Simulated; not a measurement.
# Te4K4Na4, r2SCAN: a self-consistent calculation at fixed positions

Program: an electronic-structure code (development build), plane waves with its own PAW datasets. The cell is disordered. It was generated, and needn't be a real material.

## Input

Lengths are in Å, energies in eV and positions fractional. Keys for the starting density, mixing and convergence are left out.

```yaml
crystal:
  lattice:
    - [8.125667, -0.258864, 0.083316]
    - [-0.505236, 7.271673, -0.249807]
    - [-1.011605, 0.253293, 7.095063]
  atoms:
    - { symbol: Te, position: [0.204125, 0.583969, 0.892891] }
    - { symbol: Te, position: [0.875236, 0.660237, 0.946199] }
    - { symbol: Te, position: [0.132523, 0.004114, 0.664494] }
    - { symbol: Te, position: [0.112216, 0.709808, 0.280777] }
    - { symbol: K, position: [0.952863, 0.087172, 0.108417] }
    - { symbol: K, position: [0.30659, 0.394707, 0.521231] }
    - { symbol: K, position: [0.620016, 0.104469, 0.403569] }
    - { symbol: K, position: [0.551975, 0.577123, 0.162054] }
    - { symbol: Na, position: [0.592995, 0.226474, 0.86126] }
    - { symbol: Na, position: [0.93137, 0.334447, 0.691553] }
    - { symbol: Na, position: [0.33203, 0.955052, 0.046174] }
    - { symbol: Na, position: [0.837268, 0.73101, 0.528935] }
kpoints:
  mp_grid: { grid: [3, 3, 3], shift: [0.5, 0.5, 0.0] }
magnetization:
  spin_polarized: false
scf:
  occupations: { method: fermi_dirac }
  lower_state_search: "off"
hamiltonian:
  pseudopotentials: { kind: paw }
  xc: r2scan
basis:
  ecutwfc: 500
```

## Result

- Free energy: -40106.1440 eV per cell, -3342.1787 eV per atom (its zero depends on the PAW datasets)
- Energy extrapolated to zero smearing: -40106.0568 eV per cell
- Valence electrons: 136
- k-points at the start of the run: 14
- Spin: not polarised

Electrons near each atom are the smooth valence density's integral over a sphere (radii in Å: Te 1.40, K 1.40, Na 1.40). The spheres may overlap, only waves up to 11 Å⁻¹ are summed, and the values aren't ionic charges.

| Atom | Electrons |
|---|---|
| Te 1 | 14.19 |
| Te 2 | 14.16 |
| Te 3 | 14.14 |
| Te 4 | 14.13 |
| K 5 | 7.85 |
| K 6 | 7.88 |
| K 7 | 7.84 |
| K 8 | 7.88 |
| Na 9 | 8.25 |
| Na 10 | 8.32 |
| Na 11 | 8.31 |
| Na 12 | 8.30 |

Long-wave Fourier components of the smooth valence density, as the integral over the cell of the density times exp(-iG·r), in electrons:

| h k l | d, Å | Re | Im |
|---|---|---|---|
| 1 0 0 | 8.018 | 28.1 | -13.4 |
| 0 1 0 | 7.256 | -5.57 | 18.3 |
| 0 0 1 | 7.109 | 12.9 | 10.5 |
| 1 0 -1 | 5.705 | -3.28 | -11.4 |
| 1 -1 0 | 5.672 | -8.80 | -22.4 |
| 1 1 0 | 5.129 | 6.70 | 19.0 |
| 0 1 -1 | 5.084 | -23.9 | 14.2 |
| 0 1 1 | 5.072 | 6.14 | 9.44 |
| 1 0 1 | 5.003 | 0.88 | 10.1 |
| 1 -1 -1 | 4.645 | -15.4 | -5.82 |
| 1 1 -1 | 4.340 | -4.30 | 3.38 |
| 1 -1 1 | 4.249 | -9.39 | -2.08 |
| 2 0 0 | 4.009 | -2.97 | -8.64 |
| 1 1 1 | 4.000 | 10.3 | -10.2 |

This state isn't known to be the ground state.
